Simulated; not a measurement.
# Ni2O4, LC-ωPBE: a self-consistent calculation at fixed positions

Program: an electronic-structure code (development build), plane waves with its own PAW datasets. The cell is a known structure type with other elements put in, then strained and with its atoms displaced. It was generated, and needn't be a real material.

## Input

Lengths are in Å, energies in eV and positions fractional. Keys for the starting density, mixing and convergence are left out.

```yaml
crystal:
  lattice:
    - [4.430566, 0.006449, 0.011158]
    - [0.006449, 4.44413, -0.01182]
    - [0.007704, -0.008161, 3.043327]
  atoms:
    - { symbol: Ni, position: [0.008571, 0.999758, 0.997167], spin: 2.0 }
    - { symbol: Ni, position: [0.490985, 0.485055, 0.512727], spin: 2.0 }
    - { symbol: O, position: [0.286984, 0.308391, 0.012007] }
    - { symbol: O, position: [0.185918, 0.813537, 0.505389] }
    - { symbol: O, position: [0.698999, 0.6849, 0.001748] }
    - { symbol: O, position: [0.803437, 0.190042, 0.484468] }
kpoints:
  mp_grid: { grid: [4, 4, 6], shift: [0, 0, 0] }
magnetization:
  spin_polarized: true
scf:
  occupations: { method: fermi_dirac }
hamiltonian:
  pseudopotentials: { kind: paw }
  xc: lc_wpbe
basis:
  ecutwfc: 420
```

## Result

- Free energy: -13943.0829 eV per cell, -2323.8472 eV per atom (its zero depends on the PAW datasets)
- Energy extrapolated to zero smearing: -13943.0829 eV per cell
- Valence electrons: 60
- k-points at the start of the run: 52
- Spin: collinear
- Total spin moment of the cell: about 8.0 μB

Electrons near each atom are the smooth valence density's integral over a sphere (radii in Å: Ni 1.38, O 0.95). The spheres may overlap, only waves up to 11 Å⁻¹ are summed, and the values aren't ionic charges. The spin moments are the program's own, from other spheres that don't overlap.

| Atom | Electrons | Spin moment, μB |
|---|---|---|
| Ni 1 | 18.64 | 1.90 |
| Ni 2 | 18.32 | 1.88 |
| O 3 | 5.58 | 0.87 |
| O 4 | 5.55 | 0.91 |
| O 5 | 5.50 | 0.96 |
| O 6 | 5.54 | 0.92 |

Long-wave Fourier components of the smooth valence density, as its integral over the cell times exp(-iG·r), in electrons:

| h k l | d, Å | Re | Im |
|---|---|---|---|
| 0 1 0 | 4.444 | 0.07 | -1.57 |
| 1 0 0 | 4.431 | 0.91 | -1.71 |
| 1 1 0 | 3.142 | 29.3 | 1.09 |
| 1 -1 0 | 3.133 | 29.9 | -1.36 |
| 0 0 1 | 3.043 | 0.04 | 0.67 |
| 0 1 -1 | 2.517 | 19.2 | 1.83 |
| 1 0 1 | 2.514 | 19.9 | -0.90 |
| 0 1 1 | 2.505 | 18.0 | 0.39 |
| 1 0 -1 | 2.503 | 19.2 | 0.60 |
| 0 2 0 | 2.222 | 12.6 | 2.03 |
| 2 0 0 | 2.215 | 11.6 | -0.80 |
| 1 -1 1 | 2.191 | 11.7 | 1.14 |
| 1 1 -1 | 2.186 | -11.6 | -3.83 |
| 1 1 1 | 2.186 | -11.6 | -1.64 |

This state isn't known to be the ground state.
